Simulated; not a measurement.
# SiCaO4Li2, PBE: a self-consistent calculation at fixed positions

Program: an electronic-structure code (development build), plane waves with its own PAW datasets. The cell matches entry 1529968 of the Crystallography Open Database, at 1.011 times its volume per atom.

## Input

Lengths are in Å, energies in eV and positions fractional. Keys for the starting density, mixing and convergence are left out.

```yaml
crystal:
  lattice:
    - [-2.533038, 2.533038, 3.255257]
    - [2.533038, -2.533038, 3.255257]
    - [2.533038, 2.533038, -3.255257]
  atoms:
    - { symbol: Si, position: [0.0, 0.0, 0.0] }
    - { symbol: Ca, position: [0.5, 0.5, 0.0] }
    - { symbol: O, position: [0.331, 0.331, 0.378] }
    - { symbol: O, position: [0.669, 0.047, 0.0] }
    - { symbol: O, position: [0.953, 0.953, 0.622] }
    - { symbol: O, position: [0.047, 0.669, 0.0] }
    - { symbol: Li, position: [0.75, 0.25, 0.5] }
    - { symbol: Li, position: [0.25, 0.75, 0.5] }
kpoints:
  mp_grid: { grid: [5, 5, 5], shift: [0.5, 0.5, 0.5] }
magnetization:
  spin_polarized: false
scf:
  occupations: { method: fermi_dirac, width: 0.1486 }
  lower_state_search: "off"
hamiltonian:
  pseudopotentials: { kind: paw }
  xc: pbe
basis:
  ecutwfc: 420
```

## Result

- Free energy: -5143.3326 eV per cell, -642.9166 eV per atom (its zero depends on the PAW datasets)
- Energy extrapolated to zero smearing: -5143.3326 eV per cell
- Valence electrons: 44
- k-points at the start of the run: 18
- Spin: not polarised

Electrons near each atom are the smooth valence density's integral over a sphere (radii in Å: Si 1.40, Ca 1.40, O 0.95, Li 1.40). The spheres may overlap, only waves up to 11 Å⁻¹ are summed, and the values aren't ionic charges.

| Atom | Electrons |
|---|---|
| Si 1 | 7.18 |
| Ca 2 | 8.50 |
| O 3 | 5.84 |
| O 4 | 5.84 |
| O 5 | 5.84 |
| O 6 | 5.84 |
| Li 7 | 3.68 |
| Li 8 | 3.68 |

Long-wave Fourier components of the smooth valence density, as its integral over the cell times exp(-iG·r), in electrons:

| h k l | d, Å | Re | Im |
|---|---|---|---|
| 1 0 -1 | 3.998 | -0.21 | 0.00 |
| 0 1 0 | 3.998 | -0.21 | 0.00 |
| 0 1 -1 | 3.998 | -0.21 | 0.00 |
| 1 0 0 | 3.998 | -0.21 | 0.00 |
| 1 -1 0 | 3.582 | 6.56 | 0.00 |
| 0 0 1 | 3.582 | 6.56 | 0.00 |
| 1 1 -1 | 3.255 | -0.90 | 0.00 |
| 1 -1 -1 | 2.533 | -2.81 | 0.00 |
| 1 -1 1 | 2.533 | -2.81 | 0.00 |
| 2 0 -1 | 2.409 | 7.93 | -12.9 |
| 0 2 -1 | 2.409 | 7.93 | -12.9 |
| 1 1 0 | 2.409 | 7.93 | 12.9 |
| 1 1 -2 | 2.409 | 7.93 | 12.9 |
| 2 -1 -1 | 2.140 | -6.06 | -6.74 |

This state isn't known to be the ground state.
